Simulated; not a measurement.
# Zn2Si2O14Ag4Pb2TeMg, PBE: a self-consistent calculation at fixed positions

Program: an electronic-structure code (development build), plane waves with its own PAW datasets. The cell is a stack of two films. It was generated, and needn't be a real material.

## Input

Lengths are in Å, energies in eV and positions fractional. Keys for the starting density, mixing and convergence are left out.

```yaml
crystal:
  lattice:
    - [7.258079, 0.172397, 0.069097]
    - [-0.107434, -5.586334, 0.010261]
    - [0.08174, -0.016102, 8.859534]
  atoms:
    - { symbol: Zn, position: [0.239678, 0.925527, 0.108367] }
    - { symbol: Zn, position: [0.723649, 0.419878, 0.457721] }
    - { symbol: Si, position: [0.480785, 0.961474, 0.389717] }
    - { symbol: Si, position: [0.971392, 0.462585, 0.174439] }
    - { symbol: O, position: [0.934102, 0.342271, 0.32914] }
    - { symbol: O, position: [0.452987, 0.839034, 0.23369] }
    - { symbol: Ag, position: [0.740716, 0.912712, 0.118758] }
    - { symbol: Ag, position: [0.232864, 0.414989, 0.458123] }
    - { symbol: O, position: [0.543371, 0.225946, 0.407355] }
    - { symbol: O, position: [0.041079, 0.71858, 0.168199] }
    - { symbol: Ag, position: [0.990522, 0.93641, 0.397137] }
    - { symbol: Ag, position: [0.482466, 0.437642, 0.167331] }
    - { symbol: O, position: [0.185529, 0.270152, 0.113823] }
    - { symbol: O, position: [0.685061, 0.747218, 0.438827] }
    - { symbol: O, position: [0.782002, 0.366281, 0.07988] }
    - { symbol: O, position: [0.304871, 0.872954, 0.484412] }
    - { symbol: O, position: [0.51496, 0.646518, 0.880155] }
    - { symbol: O, position: [0.281889, 0.862295, 0.713069] }
    - { symbol: O, position: [0.015166, 0.627088, 0.892136] }
    - { symbol: O, position: [0.744167, 0.863176, 0.712996] }
    - { symbol: O, position: [0.023762, 0.159723, 0.901829] }
    - { symbol: O, position: [0.507841, 0.115354, 0.870772] }
    - { symbol: Pb, position: [0.252613, 0.367665, 0.715292] }
    - { symbol: Pb, position: [0.760962, 0.389331, 0.723373] }
    - { symbol: Te, position: [0.508722, 0.870796, 0.713959] }
    - { symbol: Mg, position: [0.007518, 0.877475, 0.723233] }
kpoints:
  mp_grid: { grid: [3, 3, 2], shift: [0.0, 0.0, 0.5] }
magnetization:
  spin_polarized: false
scf:
  occupations: { method: fermi_dirac, width: 0.1022 }
  lower_state_search: "off"
hamiltonian:
  pseudopotentials: { kind: paw }
  xc: pbe
basis:
  ecutwfc: 420
```

## Result

- Free energy: -78912.8787 eV per cell, -3035.1107 eV per atom (its zero depends on the PAW datasets)
- Energy extrapolated to zero smearing: -78912.7387 eV per cell
- Valence electrons: 246
- k-points at the start of the run: 9
- Spin: not polarised

Electrons near each atom are the smooth valence density's integral over a sphere (radii in Å: Zn 1.40, Si 1.40, O 0.95, Ag 1.40, Pb 1.40, Te 1.40, Mg 1.40). The spheres may overlap, only waves up to 11 Å⁻¹ are summed, and the values aren't ionic charges.

| Atom | Electrons |
|---|---|
| Zn 1 | 11.50 |
| Zn 2 | 12.52 |
| Si 3 | 7.43 |
| Si 4 | 7.13 |
| O 5 | 5.87 |
| O 6 | 5.86 |
| Ag 7 | 17.79 |
| Ag 8 | 18.11 |
| O 9 | 5.95 |
| O 10 | 5.93 |
| Ag 11 | 17.88 |
| Ag 12 | 17.87 |
| O 13 | 5.54 |
| O 14 | 5.62 |
| O 15 | 5.64 |
| O 16 | 5.80 |
| O 17 | 5.59 |
| O 18 | 6.00 |
| O 19 | 5.40 |
| O 20 | 5.91 |
| O 21 | 5.35 |
| O 22 | 5.57 |
| Pb 23 | 12.01 |
| Pb 24 | 11.88 |
| Te 25 | 16.11 |
| Mg 26 | 9.55 |

Long-wave Fourier components of the smooth valence density, as its integral over the cell times exp(-iG·r), in electrons:

| h k l | d, Å | Re | Im |
|---|---|---|---|
| 0 0 1 | 8.858 | -13.2 | -12.0 |
| 1 0 0 | 7.253 | -6.96 | 0.09 |
| 1 0 1 | 5.664 | -2.35 | 3.02 |
| 0 1 0 | 5.582 | 5.22 | 8.52 |
| 1 0 -1 | 5.560 | -7.88 | 10.9 |
| 0 1 1 | 4.732 | 2.46 | 8.35 |
| 0 1 -1 | 4.714 | 14.1 | 0.73 |
| 1 -1 0 | 4.519 | 15.8 | 1.64 |
| 0 0 2 | 4.429 | -18.7 | -11.0 |
| 1 1 0 | 4.334 | 4.09 | 2.82 |
| 1 -1 1 | 4.039 | -7.28 | -15.2 |
| 1 -1 -1 | 4.012 | 2.78 | 16.2 |
| 1 1 1 | 3.916 | 9.90 | -15.8 |
| 1 1 -1 | 3.871 | -13.8 | 12.8 |

This state isn't known to be the ground state.
